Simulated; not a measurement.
# LaFe2O4, PBE: a self-consistent calculation at fixed positions

Program: an electronic-structure code (development build), plane waves with its own PAW datasets. The cell is a known structure type with other elements put in, then strained and with its atoms displaced. It was generated, and needn't be a real material.

## Input

Lengths are in Å, energies in eV and positions fractional. Keys for the starting density, mixing and convergence are left out.

```yaml
crystal:
  lattice:
    - [3.528637, 0.017431, 0.031282]
    - [-1.749222, 3.116674, 0.021064]
    - [-1.683673, 1.135524, 8.58005]
  atoms:
    - { symbol: La, position: [0.023173, 0.026466, 0.009867] }
    - { symbol: Fe, position: [0.216779, 0.840056, 0.631434] }
    - { symbol: Fe, position: [0.707922, 0.115468, 0.349621] }
    - { symbol: O, position: [0.249317, 0.709641, 0.891303] }
    - { symbol: O, position: [0.713819, 0.28389, 0.116327] }
    - { symbol: O, position: [0.075927, 0.870546, 0.364493] }
    - { symbol: O, position: [0.816286, 0.065159, 0.593659] }
kpoints:
  mp_grid: { grid: [6, 6, 2], shift: [0.5, 0.5, 0.0] }
magnetization:
  spin_polarized: false
scf:
  occupations: { method: fermi_dirac }
  lower_state_search: "off"
hamiltonian:
  pseudopotentials: { kind: paw }
  xc: pbe
basis:
  ecutwfc: 420
```

## Result

- Free energy: -17479.8804 eV per cell, -2497.1258 eV per atom (its zero depends on the PAW datasets)
- Energy extrapolated to zero smearing: -17479.6759 eV per cell
- Valence electrons: 67
- k-points at the start of the run: 36
- Spin: not polarised

Electrons near each atom are the smooth valence density's integral over a sphere (radii in Å: La 1.40, Fe 1.40, O 0.95). The spheres may overlap, only waves up to 11 Å⁻¹ are summed, and the values aren't ionic charges.

| Atom | Electrons |
|---|---|
| La 1 | 8.69 |
| Fe 2 | 15.60 |
| Fe 3 | 15.88 |
| O 4 | 5.72 |
| O 5 | 5.79 |
| O 6 | 5.59 |
| O 7 | 5.60 |

Long-wave Fourier components of the smooth valence density, as its integral over the cell times exp(-iG·r), in electrons:

| h k l | d, Å | Re | Im |
|---|---|---|---|
| 0 0 1 | 8.581 | -9.41 | -3.08 |
| 0 0 2 | 4.290 | 4.24 | -1.14 |
| 0 1 0 | 3.093 | 24.2 | 2.82 |
| 1 0 0 | 3.073 | 8.46 | 1.16 |
| 0 1 1 | 3.053 | -27.7 | -6.17 |
| 1 -1 -1 | 3.037 | 4.73 | -0.17 |
| 1 0 -1 | 2.982 | -19.6 | -4.31 |
| 1 -1 0 | 2.979 | -20.7 | -2.27 |
| 0 0 3 | 2.860 | 22.8 | 4.93 |
| 1 0 1 | 2.811 | 17.5 | 0.90 |
| 0 1 -1 | 2.785 | 3.04 | -0.48 |
| 1 -1 -2 | 2.760 | 13.8 | 1.39 |
| 0 1 2 | 2.700 | 4.14 | 0.90 |
| 1 -1 1 | 2.635 | 9.95 | 0.89 |

This state isn't known to be the ground state.
